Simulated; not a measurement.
# Sr2Fe4S6, r2SCAN: a self-consistent calculation at fixed positions

Program: an electronic-structure code (development build), plane waves with its own PAW datasets. The cell is a known structure type with other elements put in, at an estimated volume. It was generated, and needn't be a real material.

## Input

Lengths are in Å, energies in eV and positions fractional. Keys for the starting density, mixing and convergence are left out.

```yaml
crystal:
  lattice:
    - [4.390569, 5.607991, 0.0]
    - [4.390569, -5.607991, 0.0]
    - [0.0, 0.0, -5.284578]
  atoms:
    - { symbol: Sr, position: [0.6859, 0.3141, 0.75] }
    - { symbol: Sr, position: [0.3141, 0.6859, 0.25] }
    - { symbol: Fe, position: [0.8464, 0.8464, 0.0] }
    - { symbol: Fe, position: [0.1536, 0.1536, 0.5] }
    - { symbol: Fe, position: [0.1536, 0.1536, 0.0] }
    - { symbol: Fe, position: [0.8464, 0.8464, 0.5] }
    - { symbol: S, position: [0.5842, 0.8306, 0.75] }
    - { symbol: S, position: [0.4158, 0.1694, 0.25] }
    - { symbol: S, position: [0.8306, 0.5842, 0.25] }
    - { symbol: S, position: [0.1694, 0.4158, 0.75] }
    - { symbol: S, position: [0.1147, 0.8853, 0.75] }
    - { symbol: S, position: [0.8853, 0.1147, 0.25] }
kpoints:
  mp_grid: { grid: [3, 3, 4], shift: [0.0, 0.0, 0.0] }
magnetization:
  spin_polarized: false
scf:
  occupations: { method: gaussian, width: 0.0212 }
  lower_state_search: "off"
hamiltonian:
  pseudopotentials: { kind: paw }
  xc: r2scan
basis:
  ecutwfc: 500
```

## Result

- Free energy: -30497.4845 eV per cell, -2541.4570 eV per atom (its zero depends on the PAW datasets)
- Energy extrapolated to zero smearing: -30497.4832 eV per cell
- Valence electrons: 120
- k-points at the start of the run: 12
- Spin: not polarised

Electrons near each atom are the smooth valence density's integral over a sphere (radii in Å: Sr 1.40, Fe 1.40, S 1.32). The spheres may overlap, only waves up to 11 Å⁻¹ are summed, and the values aren't ionic charges.

| Atom | Electrons |
|---|---|
| Sr 1 | 7.88 |
| Sr 2 | 7.88 |
| Fe 3 | 16.00 |
| Fe 4 | 16.00 |
| Fe 5 | 16.00 |
| Fe 6 | 16.00 |
| S 7 | 5.38 |
| S 8 | 5.38 |
| S 9 | 5.38 |
| S 10 | 5.38 |
| S 11 | 5.52 |
| S 12 | 5.52 |

Long-wave Fourier components of the smooth valence density, as the integral over the cell of the density times exp(-iG·r), in electrons:

| h k l | d, Å | Re | Im |
|---|---|---|---|
| 0 1 0 | 6.914 | 31.2 | 0.00 |
| 1 0 0 | 6.914 | 31.2 | 0.00 |
| 1 -1 0 | 5.608 | 48.7 | 0.00 |
| 1 1 0 | 4.391 | -12.3 | 0.00 |
| 0 1 1 | 4.199 | 3.28 | 0.00 |
| 0 1 -1 | 4.199 | -3.28 | 0.00 |
| 1 0 1 | 4.199 | -3.28 | 0.00 |
| 1 0 -1 | 4.199 | 3.28 | 0.00 |
| 1 -1 1 | 3.846 | 0.77 | 0.00 |
| 1 -1 -1 | 3.846 | -0.77 | 0.00 |
| 0 2 0 | 3.457 | -24.0 | 0.00 |
| 2 0 0 | 3.457 | -24.0 | 0.00 |
| 1 -2 0 | 3.440 | 36.6 | 0.00 |
| 2 -1 0 | 3.440 | 36.6 | 0.00 |

This state isn't known to be the ground state. Spin polarisation was switched off, and a magnetic state may lie much lower.
